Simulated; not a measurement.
# HfAs2O6, PBEsol: a self-consistent calculation at fixed positions

Program: an electronic-structure code (development build), plane waves with its own PAW datasets. The cell is a known structure type with other elements put in, at an estimated volume. It was generated, and needn't be a real material.

## Input

Lengths are in Å, energies in eV and positions fractional. Keys for the starting density, mixing and convergence are left out.

```yaml
crystal:
  lattice:
    - [4.818862, 0.0, 0.0]
    - [-2.409431, 4.173259, 0.0]
    - [0.0, 0.0, 4.857897]
  atoms:
    - { symbol: Hf, position: [0.0, 0.0, 0.0] }
    - { symbol: As, position: [0.3333, 0.6667, 0.5] }
    - { symbol: As, position: [0.6667, 0.3333, 0.5] }
    - { symbol: O, position: [0.6243, 0.0, 0.2913] }
    - { symbol: O, position: [0.0, 0.6243, 0.2913] }
    - { symbol: O, position: [0.3757, 0.3757, 0.2913] }
    - { symbol: O, position: [0.0, 0.3757, 0.7087] }
    - { symbol: O, position: [0.3757, 0.0, 0.7087] }
    - { symbol: O, position: [0.6243, 0.6243, 0.7087] }
kpoints:
  mp_grid: { grid: [4, 4, 4], shift: [0.0, 0.0, 0.5] }
magnetization:
  spin_polarized: false
scf:
  occupations: { method: fermi_dirac }
  lower_state_search: "off"
hamiltonian:
  pseudopotentials: { kind: paw }
  xc: pbesol
basis:
  ecutwfc: 420
```

## Result

- Free energy: -28586.6886 eV per cell, -3176.2987 eV per atom (its zero depends on the PAW datasets)
- Energy extrapolated to zero smearing: -28586.6304 eV per cell
- Valence electrons: 92
- k-points at the start of the run: 20
- Spin: not polarised

Electrons near each atom are the smooth valence density's integral over a sphere (radii in Å: Hf 1.40, As 1.40, O 0.95). The spheres may overlap, only waves up to 11 Å⁻¹ are summed, and the values aren't ionic charges.

| Atom | Electrons |
|---|---|
| Hf 1 | 23.82 |
| As 2 | 16.51 |
| As 3 | 16.51 |
| O 4 | 5.83 |
| O 5 | 5.83 |
| O 6 | 5.83 |
| O 7 | 5.83 |
| O 8 | 5.83 |
| O 9 | 5.83 |

Long-wave Fourier components of the smooth valence density, as its integral over the cell times exp(-iG·r), in electrons:

| h k l | d, Å | Re | Im |
|---|---|---|---|
| 0 0 1 | 4.858 | -11.3 | 0.00 |
| 1 0 0 | 4.173 | 4.50 | 0.00 |
| 0 1 0 | 4.173 | 4.50 | 0.00 |
| 1 -1 0 | 4.173 | 4.48 | 0.00 |
| 1 0 1 | 3.166 | 29.0 | 0.00 |
| 1 0 -1 | 3.166 | 29.0 | 0.00 |
| 0 1 1 | 3.166 | 29.0 | 0.00 |
| 0 1 -1 | 3.166 | 29.0 | 0.00 |
| 1 -1 1 | 3.166 | 29.0 | 0.00 |
| 1 -1 -1 | 3.166 | 29.0 | 0.00 |
| 0 0 2 | 2.429 | 12.3 | 0.00 |
| 1 1 0 | 2.409 | 20.9 | 0.00 |
| 2 -1 0 | 2.409 | 20.9 | 0.00 |
| 1 -2 0 | 2.409 | 20.9 | 0.00 |

This state isn't known to be the ground state.
